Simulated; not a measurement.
# Mg2Eu2, PBE: a self-consistent calculation at fixed positions

Program: an electronic-structure code (development build), plane waves with its own PAW datasets. The cell is a known structure type with other elements put in, at an estimated volume. It was generated, and needn't be a real material.

## Input

Lengths are in Å, energies in eV and positions fractional. Keys for the starting density, mixing and convergence are left out.

```yaml
crystal:
  lattice:
    - [8.067574, 0.0, 0.0]
    - [0.0, 4.033787, 0.0]
    - [0.0, 0.0, 4.033787]
  atoms:
    - { symbol: Mg, position: [0.25, 0.5, 0.5] }
    - { symbol: Eu, position: [0.0, 0.0, 0.0], spin: 5.2, spin_axis: [-0.00352, 0.64427, 0.76479] }
    - { symbol: Mg, position: [0.75, 0.5, 0.5] }
    - { symbol: Eu, position: [0.5, 0.0, 0.0], spin: 5.2, spin_axis: [-0.78897, -0.05382, -0.61207] }
kpoints:
  mp_grid: { grid: [3, 5, 5], shift: [0.0, 0.0, 0.0] }
magnetization:
  noncollinear: true
  spin_orbit: false
scf:
  occupations: { method: gaussian, width: 0.0637 }
hamiltonian:
  pseudopotentials: { kind: paw }
  xc: pbe
basis:
  ecutwfc: 420
```

## Result

The moments were held by a constraint that the input above leaves out: spin_locking {"lock_directions": true}.

- Free energy: -21380.9939 eV per cell, -5345.2485 eV per atom (its zero depends on the PAW datasets)
- Energy extrapolated to zero smearing: -21380.9884 eV per cell
- Valence electrons: 54
- k-points at the start of the run: 12
- Spin: spinor wavefunctions
- Total spin moment of the cell: about (-5.8, 4.3, 1.1) μB

Electrons near each atom are the smooth valence density's integral over a sphere (radii in Å: Mg 1.40, Eu 1.40). The spheres may overlap, only waves up to 11 Å⁻¹ are summed, and the values aren't ionic charges. The spin moments are the program's own, under a smooth weight round each atom that overlaps its neighbours', so an atom can show some of a neighbour's spin and they needn't add up to the total.

| Atom | Electrons | Spin moment (x, y, z), μB |
|---|---|---|
| Mg 1 | 8.82 | -0.01, 0.01, 0.00 |
| Eu 2 | 14.75 | -0.02, 4.16, 4.94 |
| Mg 3 | 8.82 | -0.01, 0.01, 0.00 |
| Eu 4 | 14.75 | -5.09, -0.35, -3.96 |

Long-wave Fourier components of the smooth valence density, as its integral over the cell times exp(-iG·r), in electrons:

| h k l | d, Å | Re | Im |
|---|---|---|---|
| 0 0 1 | 4.034 | 7.97 | 0.00 |
| 0 1 0 | 4.034 | 7.97 | 0.00 |
| 2 0 0 | 4.034 | 7.96 | 0.00 |
| 0 1 1 | 2.852 | 32.3 | 0.00 |
| 0 1 -1 | 2.852 | 32.3 | 0.00 |
| 2 0 1 | 2.852 | 32.3 | 0.00 |
| 2 0 -1 | 2.852 | 32.3 | 0.00 |
| 2 1 0 | 2.852 | 32.3 | 0.00 |
| 2 -1 0 | 2.852 | 32.3 | 0.00 |
| 2 1 1 | 2.329 | 2.67 | 0.00 |
| 2 1 -1 | 2.329 | 2.67 | 0.00 |
| 2 -1 1 | 2.329 | 2.67 | 0.00 |
| 2 -1 -1 | 2.329 | 2.67 | 0.00 |
| 0 0 2 | 2.017 | 23.9 | 0.00 |
